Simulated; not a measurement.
# Bi8Rh4, PBE: a self-consistent calculation at fixed positions

Program: an electronic-structure code (development build), plane waves with its own PAW datasets. The cell is strained, with displaced atoms. It was generated, and needn't be a real material.

## Input

Lengths are in Å, energies in eV and positions fractional. Keys for the starting density, mixing and convergence are left out.

```yaml
crystal:
  lattice:
    - [6.900713, -0.012971, 0.05408]
    - [-1.970705, 6.620456, -0.060055]
    - [-1.289497, -2.234982, 6.861161]
  atoms:
    - { symbol: Bi, position: [0.243407, 0.724213, 0.019912] }
    - { symbol: Bi, position: [0.776768, 0.326975, 0.008842] }
    - { symbol: Bi, position: [0.258779, 0.162167, 0.959767] }
    - { symbol: Bi, position: [0.744692, 0.814994, 0.074185] }
    - { symbol: Bi, position: [0.256525, 0.108054, 0.511745] }
    - { symbol: Bi, position: [0.739018, 0.895217, 0.489707] }
    - { symbol: Bi, position: [0.277712, 0.517599, 0.444623] }
    - { symbol: Bi, position: [0.708251, 0.470938, 0.541411] }
    - { symbol: Rh, position: [0.488517, 0.92156, 0.768398] }
    - { symbol: Rh, position: [0.532693, 0.112431, 0.215426] }
    - { symbol: Rh, position: [0.468415, 0.481356, 0.802371] }
    - { symbol: Rh, position: [0.53876, 0.499935, 0.172981] }
kpoints:
  mp_grid: { grid: [3, 3, 3], shift: [0.0, 0.0, 0.5] }
magnetization:
  spin_polarized: false
scf:
  occupations: { method: fermi_dirac }
  lower_state_search: "off"
hamiltonian:
  pseudopotentials: { kind: paw }
  xc: pbe
basis:
  ecutwfc: 420
```

## Result

- Free energy: -124783.4208 eV per cell, -10398.6184 eV per atom (its zero depends on the PAW datasets)
- Energy extrapolated to zero smearing: -124783.3288 eV per cell
- Valence electrons: 188
- k-points at the start of the run: 14
- Spin: not polarised

Electrons near each atom are the smooth valence density's integral over a sphere (radii in Å: Bi 1.40, Rh 1.40). The spheres may overlap, only waves up to 11 Å⁻¹ are summed, and the values aren't ionic charges.

| Atom | Electrons |
|---|---|
| Bi 1 | 12.83 |
| Bi 2 | 12.90 |
| Bi 3 | 13.03 |
| Bi 4 | 12.99 |
| Bi 5 | 12.85 |
| Bi 6 | 12.85 |
| Bi 7 | 12.86 |
| Bi 8 | 12.91 |
| Rh 9 | 16.13 |
| Rh 10 | 16.36 |
| Rh 11 | 16.45 |
| Rh 12 | 16.68 |

Long-wave Fourier components of the smooth valence density, as its integral over the cell times exp(-iG·r), in electrons:

| h k l | d, Å | Re | Im |
|---|---|---|---|
| 0 0 1 | 6.856 | 16.7 | -4.66 |
| 1 0 0 | 6.386 | -65.4 | 2.26 |
| 0 1 0 | 6.278 | -6.73 | -3.45 |
| 0 1 -1 | 5.593 | 3.22 | -1.93 |
| 1 -1 0 | 5.531 | 15.6 | -7.09 |
| 1 0 -1 | 5.424 | -20.3 | 1.98 |
| 1 -1 1 | 4.424 | -15.6 | -5.59 |
| 1 -1 -1 | 4.194 | -5.87 | -5.94 |
| 1 0 1 | 4.166 | 3.07 | -1.36 |
| 0 1 1 | 4.038 | -5.31 | 2.08 |
| 1 1 -1 | 4.020 | -5.63 | -2.28 |
| 1 1 0 | 3.860 | -0.44 | -0.41 |
| 0 1 -2 | 3.511 | -7.36 | 0.77 |
| 0 0 2 | 3.428 | 24.6 | -9.75 |

This state isn't known to be the ground state.
